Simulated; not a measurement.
# V2Zr2Si2, a composed functional: a self-consistent calculation at fixed positions

Program: an electronic-structure code (development build), plane waves with its own PAW datasets. The cell matches entry 9008332 of the Crystallography Open Database, at 1.048 times its volume per atom.

## Input

Lengths are in Å, energies in eV and positions fractional. Keys for the starting density, mixing and convergence are left out.

```yaml
crystal:
  lattice:
    - [3.752598, 0.0, 0.0]
    - [0.0, 3.752598, 0.0]
    - [0.0, 0.0, 7.324422]
  atoms:
    - { symbol: V, position: [0.0, 0.0, 0.0] }
    - { symbol: V, position: [0.5, 0.5, 0.0] }
    - { symbol: Zr, position: [0.5, 0.0, 0.64] }
    - { symbol: Zr, position: [0.0, 0.5, 0.36] }
    - { symbol: Si, position: [0.5, 0.0, 0.255] }
    - { symbol: Si, position: [0.0, 0.5, 0.745] }
kpoints:
  mp_grid: { grid: [3, 3, 2], shift: [0, 0, 0] }
magnetization:
  spin_polarized: false
scf:
  occupations: { method: fermi_dirac }
hamiltonian:
  pseudopotentials: { kind: paw }
  xc:
    exchange: hjs_pbesol
    correlation: pbesol
    exx: { coeff: 0.259, omega: 0.195 }
basis:
  ecutwfc: 420
```

## Result

The hybrid ran on the mesh above. Its free energy and density were then corrected to a 5×5×3 mesh, by adding the change that a PBEsol run showed between the two meshes.

- Free energy: -15335.2643 eV per cell, -2555.8774 eV per atom (its zero depends on the PAW datasets)
- Valence electrons: 58
- k-points at the start of the run: 6
- Spin: not polarised

Electrons near each atom are the smooth valence density's integral over a sphere (radii in Å: V 1.40, Zr 1.40, Si 1.40). The spheres may overlap, only waves up to 11 Å⁻¹ are summed, and the values aren't ionic charges.

| Atom | Electrons |
|---|---|
| V 1 | 12.22 |
| V 2 | 12.22 |
| Zr 3 | 9.98 |
| Zr 4 | 9.98 |
| Si 5 | 3.64 |
| Si 6 | 3.64 |

Long-wave Fourier components of the smooth valence density, as its integral over the cell times exp(-iG·r), in electrons:

| h k l | d, Å | Re | Im |
|---|---|---|---|
| 0 0 1 | 7.324 | 10.3 | 0.00 |
| 0 0 2 | 3.662 | 12.8 | 0.00 |
| 0 1 1 | 3.340 | 0.00 | 7.32 |
| 0 1 -1 | 3.340 | 0.00 | -7.32 |
| 1 0 1 | 3.340 | 0.00 | -7.32 |
| 1 0 -1 | 3.340 | 0.00 | 7.32 |
| 1 1 0 | 2.654 | 3.55 | 0.00 |
| 1 -1 0 | 2.654 | 3.55 | 0.00 |
| 0 1 2 | 2.621 | 0.00 | -9.47 |
| 0 1 -2 | 2.621 | 0.00 | 9.47 |
| 1 0 2 | 2.621 | 0.00 | 9.47 |
| 1 0 -2 | 2.621 | 0.00 | -9.47 |
| 1 1 1 | 2.495 | 19.9 | 0.00 |
| 1 1 -1 | 2.495 | 19.9 | 0.00 |

This state isn't known to be the ground state.
